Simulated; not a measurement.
# F8Ba2Cu2, PBE: a self-consistent calculation at fixed positions

Program: an electronic-structure code (development build), plane waves with its own PAW datasets. The cell is strained, with displaced atoms. It was generated, and needn't be a real material.

## Input

Lengths are in Å, energies in eV and positions fractional. Keys for the starting density, mixing and convergence are left out.

```yaml
crystal:
  lattice:
    - [4.456818, -0.017775, -0.020033]
    - [2.256151, -6.992719, -0.056616]
    - [0.024844, -0.037028, -5.57527]
  atoms:
    - { symbol: F, position: [0.934833, 0.134997, 0.013944] }
    - { symbol: F, position: [0.059367, 0.859472, 0.482122] }
    - { symbol: F, position: [0.544678, 0.055051, 0.675768] }
    - { symbol: F, position: [0.534935, 0.966421, 0.154496] }
    - { symbol: F, position: [0.252679, 0.393424, 0.764602] }
    - { symbol: F, position: [0.667779, 0.598533, 0.249539] }
    - { symbol: F, position: [0.332503, 0.337504, 0.264991] }
    - { symbol: F, position: [0.684055, 0.645129, 0.748829] }
    - { symbol: Ba, position: [0.131803, 0.76515, 0.016497] }
    - { symbol: Ba, position: [0.831098, 0.2667, 0.507447] }
    - { symbol: Cu, position: [0.423037, 0.175012, 0.988625] }
    - { symbol: Cu, position: [0.61997, 0.81539, 0.470865] }
kpoints:
  mp_grid: { grid: [4, 3, 3], shift: [0.0, 0.0, 0.5] }
magnetization:
  spin_polarized: false
scf:
  occupations: { method: fermi_dirac }
  lower_state_search: "off"
hamiltonian:
  pseudopotentials: { kind: paw }
  xc: pbe
basis:
  ecutwfc: 420
```

## Result

- Free energy: -31625.3405 eV per cell, -2635.4450 eV per atom (its zero depends on the PAW datasets)
- Energy extrapolated to zero smearing: -31625.2618 eV per cell
- Valence electrons: 114
- k-points at the start of the run: 19
- Spin: not polarised

Electrons near each atom are the smooth valence density's integral over a sphere (radii in Å: F 0.96, Ba 1.40, Cu 1.40). The spheres may overlap, only waves up to 11 Å⁻¹ are summed, and the values aren't ionic charges.

| Atom | Electrons |
|---|---|
| F 1 | 6.69 |
| F 2 | 6.69 |
| F 3 | 6.73 |
| F 4 | 6.81 |
| F 5 | 6.68 |
| F 6 | 6.69 |
| F 7 | 6.71 |
| F 8 | 6.68 |
| Ba 9 | 7.35 |
| Ba 10 | 7.37 |
| Cu 11 | 19.38 |
| Cu 12 | 18.65 |

Long-wave Fourier components of the smooth valence density, as the integral over the cell of the density times exp(-iG·r), in electrons:

| h k l | d, Å | Re | Im |
|---|---|---|---|
| 0 1 0 | 6.983 | 18.2 | -0.97 |
| 0 0 1 | 5.575 | 0.90 | -3.14 |
| 0 1 1 | 4.385 | 7.92 | -27.4 |
| 0 1 -1 | 4.329 | -1.99 | -24.0 |
| 1 1 0 | 4.255 | -29.7 | 5.91 |
| 1 0 0 | 4.236 | -29.0 | 7.13 |
| 0 2 0 | 3.492 | -21.0 | -1.12 |
| 1 1 1 | 3.403 | -4.17 | 10.8 |
| 1 0 1 | 3.380 | -0.21 | -16.8 |
| 1 0 -1 | 3.366 | -4.11 | -22.3 |
| 1 1 -1 | 3.362 | 4.72 | 14.5 |
| 1 2 0 | 3.232 | 12.0 | 7.46 |
| 1 -1 0 | 3.207 | 11.8 | 0.66 |
| 0 2 1 | 2.977 | 10.5 | -28.1 |

This state isn't known to be the ground state.
